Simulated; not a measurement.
# Au8K4, PBE: a self-consistent calculation at fixed positions

Program: an electronic-structure code (development build), plane waves with its own PAW datasets. The cell is strained, with displaced atoms. It was generated, and needn't be a real material.

## Input

Lengths are in Å, energies in eV and positions fractional. Keys for the starting density, mixing and convergence are left out.

```yaml
crystal:
  lattice:
    - [2.826165, 4.971631, -0.004748]
    - [-2.799527, 4.956251, 0.040636]
    - [-0.079024, 0.036078, 9.687423]
  atoms:
    - { symbol: Au, position: [0.163092, 0.181015, 0.246703] }
    - { symbol: Au, position: [0.820578, 0.344578, 0.753384] }
    - { symbol: Au, position: [0.658171, 0.179835, 0.258094] }
    - { symbol: Au, position: [0.819998, 0.859182, 0.752188] }
    - { symbol: Au, position: [0.173596, 0.659291, 0.250875] }
    - { symbol: Au, position: [0.355354, 0.82871, 0.752714] }
    - { symbol: Au, position: [0.002348, 0.999172, 0.995571] }
    - { symbol: Au, position: [0.009755, 0.000273, 0.500854] }
    - { symbol: K, position: [0.329751, 0.336603, 0.938995] }
    - { symbol: K, position: [0.668439, 0.662691, 0.442218] }
    - { symbol: K, position: [0.329789, 0.335472, 0.560354] }
    - { symbol: K, position: [0.660776, 0.672618, 0.060601] }
kpoints:
  mp_grid: { grid: [4, 4, 2], shift: [0.0, 0.5, 0.5] }
magnetization:
  spin_polarized: false
scf:
  occupations: { method: fermi_dirac }
  lower_state_search: "off"
hamiltonian:
  pseudopotentials: { kind: paw }
  xc: pbe
basis:
  ecutwfc: 420
```

## Result

- Free energy: -111349.0320 eV per cell, -9279.0860 eV per atom (its zero depends on the PAW datasets)
- Energy extrapolated to zero smearing: -111348.9650 eV per cell
- Valence electrons: 188
- k-points at the start of the run: 16
- Spin: not polarised

Electrons near each atom are the smooth valence density's integral over a sphere (radii in Å: Au 1.40, K 1.40). The spheres may overlap, only waves up to 11 Å⁻¹ are summed, and the values aren't ionic charges.

| Atom | Electrons |
|---|---|
| Au 1 | 17.81 |
| Au 2 | 17.85 |
| Au 3 | 17.82 |
| Au 4 | 17.83 |
| Au 5 | 17.83 |
| Au 6 | 17.84 |
| Au 7 | 17.80 |
| Au 8 | 17.80 |
| K 9 | 7.90 |
| K 10 | 7.90 |
| K 11 | 7.90 |
| K 12 | 7.90 |

Long-wave Fourier components of the smooth valence density, as its integral over the cell times exp(-iG·r), in electrons:

| h k l | d, Å | Re | Im |
|---|---|---|---|
| 0 0 1 | 9.686 | 0.23 | 0.76 |
| 1 1 0 | 4.964 | 32.5 | -1.01 |
| 1 0 0 | 4.906 | 28.3 | 0.38 |
| 0 1 0 | 4.883 | 30.8 | -2.06 |
| 0 0 2 | 4.843 | -42.4 | 3.30 |
| 1 1 1 | 4.431 | 17.8 | 0.21 |
| 1 1 -1 | 4.404 | -18.6 | -1.02 |
| 1 0 -1 | 4.395 | 21.0 | 2.33 |
| 0 1 1 | 4.391 | -18.4 | 4.73 |
| 1 0 1 | 4.358 | -20.1 | -2.40 |
| 0 1 -1 | 4.329 | 18.8 | -3.21 |
| 1 1 2 | 3.479 | 4.41 | 0.82 |
| 0 1 2 | 3.469 | 7.47 | 2.90 |
| 1 0 -2 | 3.465 | 11.1 | -2.47 |

This state isn't known to be the ground state.
